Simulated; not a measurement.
# Au4Rb4Se4, r2SCAN: a self-consistent calculation at fixed positions

Program: an electronic-structure code (development build), plane waves with its own PAW datasets. The cell is a slab in vacuum. It was generated, and needn't be a real material.

## Input

Lengths are in Å, energies in eV and positions fractional. Keys for the starting density, mixing and convergence are left out.

```yaml
crystal:
  lattice:
    - [5.582682, 0.0, 0.0]
    - [-1.131812, -5.103916, 0.0]
    - [0.0, 0.0, 29.76176099]
  atoms:
    - { symbol: Au, position: [0.977095, 0.049258, 0.40731194] }
    - { symbol: Au, position: [0.956684, 0.046013, 0.65329407] }
    - { symbol: Au, position: [0.971149, 0.002608, 0.28560138] }
    - { symbol: Au, position: [0.980858, 0.031759, 0.53291799] }
    - { symbol: Rb, position: [0.614259, 0.372021, 0.34712351] }
    - { symbol: Rb, position: [0.565478, 0.419737, 0.590212] }
    - { symbol: Rb, position: [0.372461, 0.694412, 0.46892854] }
    - { symbol: Rb, position: [0.322986, 0.722938, 0.71439862] }
    - { symbol: Se, position: [0.20583, 0.801519, 0.35208992] }
    - { symbol: Se, position: [0.176934, 0.854634, 0.59297306] }
    - { symbol: Se, position: [0.825861, 0.248355, 0.46794335] }
    - { symbol: Se, position: [0.777718, 0.262506, 0.70760711] }
kpoints:
  mp_grid: { grid: [4, 4, 1], shift: [0.5, 0.5, 0.0] }
magnetization:
  spin_polarized: false
scf:
  occupations: { method: methfessel_paxton, width: 0.0425 }
  lower_state_search: "off"
hamiltonian:
  pseudopotentials: { kind: paw }
  xc: r2scan
efield:
  axis: 3
  dipole_correction: true
basis:
  ecutwfc: 500
```

## Result

- Free energy: -87685.1576 eV per cell, -7307.0965 eV per atom (its zero depends on the PAW datasets)
- Energy extrapolated to zero smearing: -87685.1576 eV per cell
- Valence electrons: 176
- k-points at the start of the run: 8
- Spin: not polarised

Electrons near each atom are the smooth valence density's integral over a sphere (radii in Å: Au 1.40, Rb 1.40, Se 1.40). The spheres may overlap, only waves up to 11 Å⁻¹ are summed, and the values aren't ionic charges.

| Atom | Electrons |
|---|---|
| Au 1 | 17.90 |
| Au 2 | 17.92 |
| Au 3 | 17.65 |
| Au 4 | 17.90 |
| Rb 5 | 7.45 |
| Rb 6 | 7.46 |
| Rb 7 | 7.44 |
| Rb 8 | 7.44 |
| Se 9 | 14.91 |
| Se 10 | 15.17 |
| Se 11 | 15.21 |
| Se 12 | 15.09 |

Long-wave Fourier components of the smooth valence density, as the integral over the cell of the density times exp(-iG·r), in electrons:

| h k l | d, Å | Re | Im |
|---|---|---|---|
| 0 0 1 | 29.762 | -115 | 3.24 |
| 0 0 2 | 14.881 | 4.60 | -1.23 |
| 0 0 3 | 9.921 | 40.2 | -3.23 |
| 0 0 4 | 7.440 | -8.37 | 3.22 |
| 0 0 5 | 5.952 | -20.1 | 1.86 |
| 1 0 0 | 5.450 | 64.2 | 8.21 |
| 1 0 1 | 5.361 | -50.5 | -11.0 |
| 1 0 -1 | 5.361 | -35.1 | 4.92 |
| 1 0 2 | 5.118 | 6.34 | -2.31 |
| 1 0 -2 | 5.118 | 1.40 | -2.63 |
| 0 1 0 | 5.104 | 60.4 | -11.8 |
| 0 1 1 | 5.030 | -30.3 | -0.12 |
| 0 1 -1 | 5.030 | -49.2 | 15.9 |
| 0 0 6 | 4.960 | 3.87 | -4.26 |

This state isn't known to be the ground state.
